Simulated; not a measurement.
# Be16Te16, a composed functional: a self-consistent calculation at fixed positions

Program: an electronic-structure code (development build), plane waves with its own PAW datasets. The cell is a crystal's, with a point defect. It was generated, and needn't be a real material.

## Input

Lengths are in Å, energies in eV and positions fractional. Keys for the starting density, mixing and convergence are left out.

```yaml
crystal:
  lattice:
    - [-5.571714, -0.01438, 5.590457]
    - [2.775001, -5.593669, 2.798753]
    - [8.338369, 5.578275, 8.352104]
  atoms:
    - { symbol: Be, position: [0.998686, 0.96034, 0.014027] }
    - { symbol: Be, position: [0.27444, 0.755244, 0.247254] }
    - { symbol: Te, position: [0.996108, 0.527346, 0.508555] }
    - { symbol: Be, position: [0.974351, 0.753506, 0.759676] }
    - { symbol: Be, position: [0.508266, 0.518901, 0.495258] }
    - { symbol: Be, position: [0.290463, 0.274421, 0.726168] }
    - { symbol: Be, position: [0.246814, 0.490504, 0.007644] }
    - { symbol: Be, position: [0.973701, 0.206206, 0.263321] }
    - { symbol: Be, position: [0.769738, 0.214636, 0.761815] }
    - { symbol: Be, position: [0.502613, 0.009892, 0.994958] }
    - { symbol: Be, position: [0.487809, 0.20986, 0.258587] }
    - { symbol: Be, position: [0.219337, 0.994059, 0.510497] }
    - { symbol: Be, position: [0.789846, 0.744681, 0.251509] }
    - { symbol: Be, position: [0.722288, 0.017705, 0.517997] }
    - { symbol: Be, position: [0.477284, 0.805792, 0.743038] }
    - { symbol: Be, position: [0.731039, 0.504557, 0.98985] }
    - { symbol: Te, position: [0.976552, 0.924378, 0.190062] }
    - { symbol: Te, position: [0.255161, 0.709596, 0.434121] }
    - { symbol: Te, position: [0.99786, 0.433295, 0.708229] }
    - { symbol: Te, position: [0.998439, 0.744174, 0.928977] }
    - { symbol: Te, position: [0.469362, 0.428598, 0.671655] }
    - { symbol: Te, position: [0.24935, 0.189644, 0.960549] }
    - { symbol: Te, position: [0.221222, 0.411493, 0.204678] }
    - { symbol: Be, position: [0.020852, 0.161952, 0.439278] }
    - { symbol: Te, position: [0.744728, 0.153756, 0.910206] }
    - { symbol: Te, position: [0.522691, 0.934508, 0.180823] }
    - { symbol: Te, position: [0.530767, 0.205579, 0.426098] }
    - { symbol: Te, position: [0.298559, 0.929112, 0.6789] }
    - { symbol: Te, position: [0.767283, 0.690964, 0.426489] }
    - { symbol: Te, position: [0.779935, 0.919396, 0.673449] }
    - { symbol: Te, position: [0.487145, 0.708931, 0.935096] }
    - { symbol: Te, position: [0.742421, 0.446848, 0.188896] }
kpoints:
  mp_grid: { grid: [3, 3, 2], shift: [0.5, 0.5, 0.5] }
magnetization:
  spin_polarized: false
scf:
  occupations: { method: fermi_dirac, width: 0.0751 }
  lower_state_search: "off"
hamiltonian:
  pseudopotentials: { kind: paw }
  xc:
    exchange: { pbe: { weight: 1.0, kappa: 0.938, mu: 0.2251 } }
    correlation: lda
basis:
  ecutwfc: 420
```

## Result

- Free energy: -114278.3113 eV per cell, -3571.1972 eV per atom (its zero depends on the PAW datasets)
- Energy extrapolated to zero smearing: -114278.2699 eV per cell
- Valence electrons: 288
- k-points at the start of the run: 9
- Spin: not polarised

Electrons near each atom are the smooth valence density's integral over a sphere (radii in Å: Be 1.31, Te 1.40). The spheres may overlap, only waves up to 11 Å⁻¹ are summed, and the values aren't ionic charges.

| Atom | Electrons |
|---|---|
| Be 1 | 2.42 |
| Be 2 | 1.80 |
| Te 3 | 14.68 |
| Be 4 | 2.30 |
| Be 5 | 2.00 |
| Be 6 | 2.59 |
| Be 7 | 1.86 |
| Be 8 | 1.93 |
| Be 9 | 2.48 |
| Be 10 | 2.20 |
| Be 11 | 2.08 |
| Be 12 | 2.04 |
| Be 13 | 2.62 |
| Be 14 | 2.22 |
| Be 15 | 2.88 |
| Be 16 | 1.59 |
| Te 17 | 14.56 |
| Te 18 | 14.46 |
| Te 19 | 14.42 |
| Te 20 | 14.51 |
| Te 21 | 14.58 |
| Te 22 | 14.35 |
| Te 23 | 14.27 |
| Be 24 | 1.63 |
| Te 25 | 14.52 |
| Te 26 | 14.38 |
| Te 27 | 14.40 |
| Te 28 | 14.66 |
| Te 29 | 14.61 |
| Te 30 | 14.52 |
| Te 31 | 14.35 |
| Te 32 | 14.29 |

Long-wave Fourier components of the smooth valence density, as its integral over the cell times exp(-iG·r), in electrons:

| h k l | d, Å | Re | Im |
|---|---|---|---|
| 0 0 1 | 12.861 | -4.05 | 3.70 |
| 1 0 0 | 7.893 | 1.29 | 4.26 |
| 0 1 0 | 6.741 | -5.91 | 18.5 |
| 1 0 1 | 6.729 | 3.60 | 2.42 |
| 1 0 -1 | 6.725 | -3.28 | -4.36 |
| 0 1 1 | 6.442 | 25.1 | -6.18 |
| 0 0 2 | 6.430 | -1.38 | -6.22 |
| 0 1 -1 | 5.590 | 20.8 | -14.0 |
| 1 1 0 | 5.138 | -19.3 | 21.1 |
| 1 -1 0 | 5.114 | -12.1 | -9.02 |
| 0 1 2 | 5.111 | -12.9 | 12.1 |
| 1 1 1 | 5.003 | 10.9 | -6.84 |
| 1 0 2 | 4.987 | -5.82 | -9.48 |
| 1 0 -2 | 4.984 | 3.50 | -1.58 |

This state isn't known to be the ground state.
